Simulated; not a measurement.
# Pt4S5K2, r2SCAN: a self-consistent calculation at fixed positions

Program: an electronic-structure code (development build), plane waves with its own PAW datasets. The cell is a crystal's, with a point defect. It was generated, and needn't be a real material.

## Input

Lengths are in Å, energies in eV and positions fractional. Keys for the starting density, mixing and convergence are left out.

```yaml
crystal:
  lattice:
    - [7.33151, 0.11359, -0.05098]
    - [-3.567383, 5.779212, -0.054752]
    - [-3.679363, 1.804209, 6.088511]
  atoms:
    - { symbol: Pt, position: [0.999485, 0.493834, 0.506523] }
    - { symbol: Pt, position: [0.494113, 0.006613, 0.495282] }
    - { symbol: Pt, position: [0.007139, 0.999978, 0.500358] }
    - { symbol: S, position: [0.736978, 0.773164, 0.684145] }
    - { symbol: S, position: [0.231562, 0.27203, 0.692255] }
    - { symbol: S, position: [0.274384, 0.736551, 0.314389] }
    - { symbol: S, position: [0.769186, 0.723494, 0.316309] }
    - { symbol: S, position: [0.277567, 0.233514, 0.313527] }
    - { symbol: K, position: [0.701931, 0.301367, 0.093943] }
    - { symbol: K, position: [0.30937, 0.707967, 0.897559] }
    - { symbol: Pt, position: [0.501029, 0.506954, 0.498291] }
kpoints:
  mp_grid: { grid: [3, 3, 3], shift: [0.0, 0.0, 0.0] }
magnetization:
  spin_polarized: false
scf:
  occupations: { method: fermi_dirac }
  lower_state_search: "off"
hamiltonian:
  pseudopotentials: { kind: paw }
  xc: r2scan
basis:
  ecutwfc: 500
```

## Result

- Free energy: -57767.0731 eV per cell, -5251.5521 eV per atom (its zero depends on the PAW datasets)
- Energy extrapolated to zero smearing: -57767.0643 eV per cell
- Valence electrons: 120
- k-points at the start of the run: 14
- Spin: not polarised

Electrons near each atom are the smooth valence density's integral over a sphere (radii in Å: Pt 1.40, S 1.32, K 1.40). The spheres may overlap, only waves up to 11 Å⁻¹ are summed, and the values aren't ionic charges.

| Atom | Electrons |
|---|---|
| Pt 1 | 17.03 |
| Pt 2 | 17.17 |
| Pt 3 | 17.32 |
| S 4 | 5.61 |
| S 5 | 5.60 |
| S 6 | 5.55 |
| S 7 | 5.62 |
| S 8 | 5.68 |
| K 9 | 7.85 |
| K 10 | 7.86 |
| Pt 11 | 17.45 |

Long-wave Fourier components of the smooth valence density, as its integral over the cell times exp(-iG·r), in electrons:

| h k l | d, Å | Re | Im |
|---|---|---|---|
| 0 0 1 | 6.088 | -60.3 | -4.01 |
| 1 0 0 | 5.904 | -5.56 | -5.65 |
| 1 -1 -1 | 5.796 | -6.28 | -3.45 |
| 0 1 0 | 5.600 | -4.75 | 4.19 |
| 1 0 -1 | 5.250 | -7.26 | 0.94 |
| 1 -1 0 | 5.089 | 1.77 | -0.04 |
| 0 1 1 | 4.856 | -6.70 | -1.61 |
| 2 -1 -1 | 3.664 | 8.49 | -1.05 |
| 1 -1 -2 | 3.654 | -5.46 | 0.46 |
| 1 0 1 | 3.650 | 0.48 | 3.77 |
| 0 1 -1 | 3.644 | 0.82 | -0.96 |
| 1 1 0 | 3.481 | 1.58 | -2.25 |
| 1 -2 -1 | 3.390 | 8.04 | 2.58 |
| 1 0 -2 | 3.197 | -12.1 | 4.58 |

This state isn't known to be the ground state.
